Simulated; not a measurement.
# Si2La2Ru2, r2SCAN: a self-consistent calculation at fixed positions

Program: an electronic-structure code (development build), plane waves with its own PAW datasets. The cell is strained, with displaced atoms. It was generated, and needn't be a real material.

## Input

Lengths are in Å, energies in eV and positions fractional. Keys for the starting density, mixing and convergence are left out.

```yaml
crystal:
  lattice:
    - [4.123873, 0.054171, -0.003139]
    - [0.054171, 4.221783, 0.016636]
    - [-0.005276, 0.027963, 6.990145]
  atoms:
    - { symbol: Si, position: [0.251748, 0.252292, 0.174894] }
    - { symbol: Si, position: [0.743646, 0.751438, 0.817253] }
    - { symbol: La, position: [0.266477, 0.240049, 0.67] }
    - { symbol: La, position: [0.754468, 0.765283, 0.323529] }
    - { symbol: Ru, position: [0.762214, 0.25457, 0.992054] }
    - { symbol: Ru, position: [0.230347, 0.744417, 0.989338] }
kpoints:
  mp_grid: { grid: [5, 4, 3], shift: [0.5, 0.5, 0.5] }
magnetization:
  spin_polarized: false
scf:
  occupations: { method: fermi_dirac, width: 0.0396 }
  lower_state_search: "off"
hamiltonian:
  pseudopotentials: { kind: paw }
  xc: r2scan
basis:
  ecutwfc: 500
```

## Result

- Free energy: -25593.6075 eV per cell, -4265.6013 eV per atom (its zero depends on the PAW datasets)
- Energy extrapolated to zero smearing: -25593.5948 eV per cell
- Valence electrons: 62
- k-points at the start of the run: 30
- Spin: not polarised

Electrons near each atom are the smooth valence density's integral over a sphere (radii in Å: Si 1.40, La 1.40, Ru 1.40). The spheres may overlap, only waves up to 11 Å⁻¹ are summed, and the values aren't ionic charges.

| Atom | Electrons |
|---|---|
| Si 1 | 3.78 |
| Si 2 | 3.89 |
| La 3 | 8.32 |
| La 4 | 8.29 |
| Ru 5 | 15.49 |
| Ru 6 | 15.49 |

Long-wave Fourier components of the smooth valence density, as its integral over the cell times exp(-iG·r), in electrons:

| h k l | d, Å | Re | Im |
|---|---|---|---|
| 0 0 1 | 6.990 | 23.6 | 1.61 |
| 0 1 0 | 4.221 | 0.22 | -0.03 |
| 1 0 0 | 4.123 | 1.86 | 0.08 |
| 0 1 1 | 3.626 | 4.95 | -0.06 |
| 0 1 -1 | 3.600 | -7.13 | 0.28 |
| 1 0 -1 | 3.554 | -3.94 | 0.69 |
| 1 0 1 | 3.549 | 8.72 | -0.35 |
| 0 0 2 | 3.495 | 13.8 | 2.21 |
| 1 1 0 | 2.988 | 9.04 | 1.15 |
| 1 -1 0 | 2.912 | -9.25 | -0.69 |
| 1 1 1 | 2.752 | 20.4 | 1.28 |
| 1 1 -1 | 2.743 | 19.8 | -0.82 |
| 0 1 2 | 2.703 | -7.59 | -0.28 |
| 1 -1 -1 | 2.694 | -20.4 | 0.90 |

This state isn't known to be the ground state.
